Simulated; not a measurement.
# Ho2Ag2Sn2, PBE: a self-consistent calculation at fixed positions

Program: an electronic-structure code (development build), plane waves with its own PAW datasets. The cell is strained, with displaced atoms. It was generated, and needn't be a real material.

## Input

Lengths are in Å, energies in eV and positions fractional. Keys for the starting density, mixing and convergence are left out.

```yaml
crystal:
  lattice:
    - [2.249867, 4.05804, 0.022218]
    - [-2.36236, 4.122988, 0.005099]
    - [0.026812, 0.0247, 7.219377]
  atoms:
    - { symbol: Ho, position: [0.9727, 0.028286, 0.026431] }
    - { symbol: Ho, position: [0.015674, 0.936899, 0.499565] }
    - { symbol: Ag, position: [0.301723, 0.385764, 0.703204] }
    - { symbol: Ag, position: [0.63631, 0.691507, 0.157906] }
    - { symbol: Sn, position: [0.342058, 0.318903, 0.283122] }
    - { symbol: Sn, position: [0.628281, 0.669206, 0.760102] }
kpoints:
  mp_grid: { grid: [5, 5, 3], shift: [0.5, 0.5, 0.0] }
magnetization:
  spin_polarized: false
scf:
  occupations: { method: fermi_dirac }
  lower_state_search: "off"
hamiltonian:
  pseudopotentials: { kind: paw }
  xc: pbe
basis:
  ecutwfc: 420
```

## Result

- Free energy: -49865.6584 eV per cell, -8310.9431 eV per atom (its zero depends on the PAW datasets)
- Energy extrapolated to zero smearing: -49864.9543 eV per cell
- Valence electrons: 108
- k-points at the start of the run: 38
- Spin: not polarised

Electrons near each atom are the smooth valence density's integral over a sphere (radii in Å: Ho 1.40, Ag 1.40, Sn 1.40). The spheres may overlap, only waves up to 11 Å⁻¹ are summed, and the values aren't ionic charges.

| Atom | Electrons |
|---|---|
| Ho 1 | 19.01 |
| Ho 2 | 19.03 |
| Ag 3 | 18.28 |
| Ag 4 | 18.26 |
| Sn 5 | 12.44 |
| Sn 6 | 12.46 |

Long-wave Fourier components of the smooth valence density, as its integral over the cell times exp(-iG·r), in electrons:

| h k l | d, Å | Re | Im |
|---|---|---|---|
| 0 0 1 | 7.219 | 2.45 | -0.87 |
| 1 1 0 | 4.089 | 10.3 | 4.17 |
| 0 1 0 | 4.065 | 4.68 | 7.20 |
| 1 0 0 | 3.969 | 4.57 | -2.89 |
| 0 0 2 | 3.610 | -5.93 | -20.7 |
| 1 1 1 | 3.569 | -6.93 | -17.4 |
| 1 1 -1 | 3.548 | 5.41 | -17.2 |
| 0 1 -1 | 3.547 | -1.36 | 12.8 |
| 0 1 1 | 3.537 | 4.52 | -5.40 |
| 1 0 1 | 3.493 | 4.26 | 15.1 |
| 1 0 -1 | 3.464 | -11.1 | 16.0 |
| 1 1 2 | 2.716 | 30.6 | 1.61 |
| 0 1 -2 | 2.704 | 31.8 | 1.56 |
| 1 1 -2 | 2.697 | 40.6 | -1.43 |

This state isn't known to be the ground state.
